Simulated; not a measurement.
# Cr2P2, PBE: a self-consistent calculation at fixed positions

Program: an electronic-structure code (development build), plane waves with its own PAW datasets. The cell is a known structure type with other elements put in, at an estimated volume. It was generated, and needn't be a real material.

## Input

Lengths are in Å, energies in eV and positions fractional. Keys for the starting density, mixing and convergence are left out.

```yaml
crystal:
  lattice:
    - [4.91364347, 2.45682173, 2.45682173]
    - [2.45682173, 4.91364347, 2.45682173]
    - [2.45682173, 2.45682173, 4.91364347]
  atoms:
    - { symbol: Cr, position: [0.0, 0.0, 0.0], spin: 3.0 }
    - { symbol: Cr, position: [0.5, 0.5, 0.5], spin: 3.0 }
    - { symbol: P, position: [0.25, 0.25, 0.25] }
    - { symbol: P, position: [0.75, 0.75, 0.75] }
kpoints:
  mp_grid: { grid: [6, 6, 6], shift: [0.5, 0.5, 0.5] }
magnetization:
  spin_polarized: true
scf:
  occupations: { method: fermi_dirac }
hamiltonian:
  pseudopotentials: { kind: paw }
  xc: pbe
basis:
  ecutwfc: 420
```

## Result

- Free energy: -8267.6375 eV per cell, -2066.9094 eV per atom (its zero depends on the PAW datasets)
- Energy extrapolated to zero smearing: -8267.5932 eV per cell
- Valence electrons: 38
- k-points at the start of the run: 28
- Spin: collinear
- Total spin moment of the cell: about 5.5 μB

Electrons near each atom are the smooth valence density's integral over a sphere (radii in Å: Cr 1.40, P 1.39). The spheres may overlap, only waves up to 11 Å⁻¹ are summed, and the values aren't ionic charges. The spin moments are the program's own, from other spheres that don't overlap.

| Atom | Electrons | Spin moment, μB |
|---|---|---|
| Cr 1 | 13.44 | 2.61 |
| Cr 2 | 13.44 | 2.61 |
| P 3 | 4.79 | -0.13 |
| P 4 | 4.79 | -0.13 |

Long-wave Fourier components of the smooth valence density, as the integral over the cell of the density times exp(-iG·r), in electrons:

| h k l | d, Å | Re | Im |
|---|---|---|---|
| 0 1 1 | 2.837 | 14.9 | 0.00 |
| 1 0 1 | 2.837 | 14.9 | 0.00 |
| 1 1 0 | 2.837 | 14.9 | 0.00 |
| 2 2 2 | 2.837 | 14.9 | 0.00 |
| 1 2 1 | 2.457 | 18.1 | 0.00 |
| 1 1 2 | 2.457 | 18.1 | 0.00 |
| 2 1 1 | 2.457 | 18.1 | 0.00 |
| 0 1 -1 | 1.737 | 11.2 | 0.00 |
| 1 -1 0 | 1.737 | 11.2 | 0.00 |
| 1 0 -1 | 1.737 | 11.2 | 0.00 |
| 2 3 3 | 1.737 | 11.2 | 0.00 |
| 3 2 3 | 1.737 | 11.2 | 0.00 |
| 3 3 2 | 1.737 | 11.2 | 0.00 |
| 0 2 0 | 1.482 | 9.26 | 0.00 |

This state isn't known to be the ground state.
